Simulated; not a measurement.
# Sb6Nb5, PBE: a self-consistent calculation at fixed positions

Program: an electronic-structure code (development build), plane waves with its own PAW datasets. The cell is a known structure type with other elements put in, at an estimated volume. It was generated, and needn't be a real material.

## Input

Lengths are in Å, energies in eV and positions fractional. Keys for the starting density, mixing and convergence are left out.

```yaml
crystal:
  lattice:
    - [0.0, 4.027078, 0.0]
    - [14.500562, -2.013539, 0.0]
    - [0.0, 0.0, -4.22083]
  atoms:
    - { symbol: Sb, position: [0.0832, 0.1664, 0.5] }
    - { symbol: Sb, position: [0.9168, 0.8336, 0.5] }
    - { symbol: Nb, position: [0.0, 0.0, 0.0] }
    - { symbol: Sb, position: [0.2734, 0.5468, 0.0] }
    - { symbol: Sb, position: [0.7266, 0.4532, 0.0] }
    - { symbol: Nb, position: [0.38554, 0.77108, 0.0] }
    - { symbol: Nb, position: [0.61446, 0.22892, 0.0] }
    - { symbol: Nb, position: [0.19434, 0.38868, 0.5] }
    - { symbol: Nb, position: [0.80566, 0.61132, 0.5] }
    - { symbol: Sb, position: [0.4603, 0.9206, 0.5] }
    - { symbol: Sb, position: [0.5397, 0.0794, 0.5] }
kpoints:
  mp_grid: { grid: [5, 2, 4], shift: [0.5, 0.5, 0.0] }
magnetization:
  spin_polarized: false
scf:
  occupations: { method: gaussian, width: 0.0959 }
  lower_state_search: "off"
hamiltonian:
  pseudopotentials: { kind: paw }
  xc: pbe
basis:
  ecutwfc: 420
```

## Result

- Free energy: -61647.6742 eV per cell, -5604.3340 eV per atom (its zero depends on the PAW datasets)
- Energy extrapolated to zero smearing: -61647.6344 eV per cell
- Valence electrons: 155
- k-points at the start of the run: 15
- Spin: not polarised

Electrons near each atom are the smooth valence density's integral over a sphere (radii in Å: Sb 1.40, Nb 1.40). The spheres may overlap, only waves up to 11 Å⁻¹ are summed, and the values aren't ionic charges.

| Atom | Electrons |
|---|---|
| Sb 1 | 13.63 |
| Sb 2 | 13.63 |
| Nb 3 | 11.24 |
| Sb 4 | 13.55 |
| Sb 5 | 13.55 |
| Nb 6 | 11.09 |
| Nb 7 | 11.09 |
| Nb 8 | 11.05 |
| Nb 9 | 11.05 |
| Sb 10 | 13.95 |
| Sb 11 | 13.95 |

Long-wave Fourier components of the smooth valence density, as its integral over the cell times exp(-iG·r), in electrons:

| h k l | d, Å | Re | Im |
|---|---|---|---|
| 0 1 0 | 14.501 | 8.95 | 0.00 |
| 0 2 0 | 7.250 | 16.8 | 0.00 |
| 0 3 0 | 4.833 | -24.8 | 0.00 |
| 0 0 1 | 4.221 | -13.2 | 0.00 |
| 0 1 1 | 4.053 | -26.1 | 0.00 |
| 0 1 -1 | 4.053 | -26.1 | 0.00 |
| 1 0 0 | 3.989 | -3.78 | 0.00 |
| 1 -1 0 | 3.989 | -3.78 | 0.00 |
| 1 1 0 | 3.717 | -3.14 | 0.00 |
| 1 -2 0 | 3.717 | -3.14 | 0.00 |
| 0 2 1 | 3.648 | 5.73 | 0.00 |
| 0 2 -1 | 3.648 | 5.73 | 0.00 |
| 0 4 0 | 3.625 | -3.97 | 0.00 |
| 1 2 0 | 3.308 | 0.13 | 0.00 |

This state isn't known to be the ground state.
